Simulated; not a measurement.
# NbC, a composed functional: a self-consistent calculation at fixed positions

Program: an electronic-structure code (development build), plane waves with its own PAW datasets. The cell matches entry 1011323 of the Crystallography Open Database, at 0.997 times its volume per atom.

## Input

Lengths are in Å, energies in eV and positions fractional. Keys for the starting density, mixing and convergence are left out.

```yaml
crystal:
  lattice:
    - [0.0, 2.197883, 2.197883]
    - [2.197883, 0.0, 2.197883]
    - [2.197883, 2.197883, 0.0]
  atoms:
    - { symbol: Nb, position: [0.0, 0.0, 0.0] }
    - { symbol: C, position: [0.5, 0.5, 0.5] }
kpoints:
  mp_grid: { grid: [4, 4, 4], shift: [0, 0, 0] }
magnetization:
  spin_polarized: false
scf:
  occupations: { method: gaussian, width: 0.039 }
hamiltonian:
  pseudopotentials: { kind: paw }
  xc:
    exchange: hjs_pbesol
    correlation: pbesol
    exx: { coeff: 0.29, omega: 0.244 }
basis:
  ecutwfc: 420
```

## Result

The hybrid ran on the mesh above. Its free energy and density were then corrected to a 7×7×7 mesh, by adding the change that a PBEsol run showed between the two meshes.

- Free energy: -4765.5327 eV per cell, -2382.7663 eV per atom (its zero depends on the PAW datasets)
- Valence electrons: 17
- k-points at the start of the run: 8
- Spin: not polarised

Electrons near each atom are the smooth valence density's integral over a sphere (radii in Å: Nb 1.40, C 1.06). The spheres may overlap, only waves up to 11 Å⁻¹ are summed, and the values aren't ionic charges.

| Atom | Electrons |
|---|---|
| Nb 1 | 11.81 |
| C 2 | 4.13 |

Long-wave Fourier components of the smooth valence density, as its integral over the cell times exp(-iG·r), in electrons:

| h k l | d, Å | Re | Im |
|---|---|---|---|
| 0 0 1 | 2.538 | 3.47 | 0.00 |
| 0 1 0 | 2.538 | 3.47 | 0.00 |
| 1 0 0 | 2.538 | 3.47 | 0.00 |
| 1 1 1 | 2.538 | 3.47 | 0.00 |
| 0 1 1 | 2.198 | 5.88 | 0.00 |
| 1 0 1 | 2.198 | 5.88 | 0.00 |
| 1 1 0 | 2.198 | 5.88 | 0.00 |
| 0 1 -1 | 1.554 | 2.51 | 0.00 |
| 1 0 -1 | 1.554 | 2.51 | 0.00 |
| 1 1 2 | 1.554 | 2.51 | 0.00 |
| 1 2 1 | 1.554 | 2.51 | 0.00 |
| 1 -1 0 | 1.554 | 2.51 | 0.00 |
| 2 1 1 | 1.554 | 2.51 | 0.00 |
| 0 1 2 | 1.325 | 0.92 | 0.00 |

This state isn't known to be the ground state.
